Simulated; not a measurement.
# Eu2, PBE +U: a self-consistent calculation at fixed positions

Program: an electronic-structure code (development build), plane waves with its own PAW datasets. The cell is a known structure type with other elements put in, at an estimated volume. It was generated, and needn't be a real material.

## Input

Lengths are in Å, energies in eV and positions fractional. Keys for the starting density, mixing and convergence are left out.

```yaml
crystal:
  lattice:
    - [3.22263311, 0.0, 0.0]
    - [1.61131656, -3.31353117, 0.0]
    - [0.0, 0.0, -5.59500579]
  atoms:
    - { symbol: Eu, position: [0.1025, 0.795, 0.75] }
    - { symbol: Eu, position: [0.8975, 0.205, 0.25] }
kpoints:
  mp_grid: { grid: [6, 5, 3], shift: [0.5, 0.5, 0.0] }
magnetization:
  spin_polarized: true
scf:
  occupations: { method: methfessel_paxton, width: 0.0114 }
hamiltonian:
  pseudopotentials: { kind: paw }
  xc: pbe
  hubbard:
    projectors: all-electron-ortho-atomic
    sites: [{ species: Eu, l: f, u: 5.08, j: 0.56 }]
basis:
  ecutwfc: 420
```

## Result

- Free energy: -17531.4401 eV per cell, -8765.7201 eV per atom (its zero depends on the PAW datasets)
- Energy extrapolated to zero smearing: -17531.4401 eV per cell
- Valence electrons: 34
- k-points at the start of the run: 30
- Spin: collinear
- Total spin moment of the cell: about 15.0 μB

Electrons near each atom are the smooth valence density's integral over a sphere (radii in Å: Eu 1.40). The spheres may overlap, only waves up to 11 Å⁻¹ are summed, and the values aren't ionic charges. The spin moments are the program's own, from other spheres that don't overlap.

| Atom | Electrons | Spin moment, μB |
|---|---|---|
| Eu 1 | 15.03 | 7.05 |
| Eu 2 | 15.03 | 7.05 |

Long-wave Fourier components of the smooth valence density, as its integral over the cell times exp(-iG·r), in electrons:

| h k l | d, Å | Re | Im |
|---|---|---|---|
| 0 1 0 | 3.313 | 5.90 | 0.00 |
| 1 0 0 | 2.898 | 15.1 | 0.00 |
| 1 1 0 | 2.898 | 15.1 | 0.00 |
| 0 1 1 | 2.851 | -17.9 | 0.00 |
| 0 1 -1 | 2.851 | 17.9 | 0.00 |
| 0 0 2 | 2.797 | -18.2 | 0.00 |
| 1 0 1 | 2.573 | 10.1 | 0.00 |
| 1 0 -1 | 2.573 | -10.1 | 0.00 |
| 1 1 1 | 2.573 | -10.1 | 0.00 |
| 1 1 -1 | 2.573 | 10.1 | 0.00 |
| 0 1 2 | 2.138 | -3.72 | 0.00 |
| 0 1 -2 | 2.138 | -3.72 | 0.00 |
| 1 0 2 | 2.013 | -9.82 | 0.00 |
| 1 0 -2 | 2.013 | -9.82 | 0.00 |

This state isn't known to be the ground state.
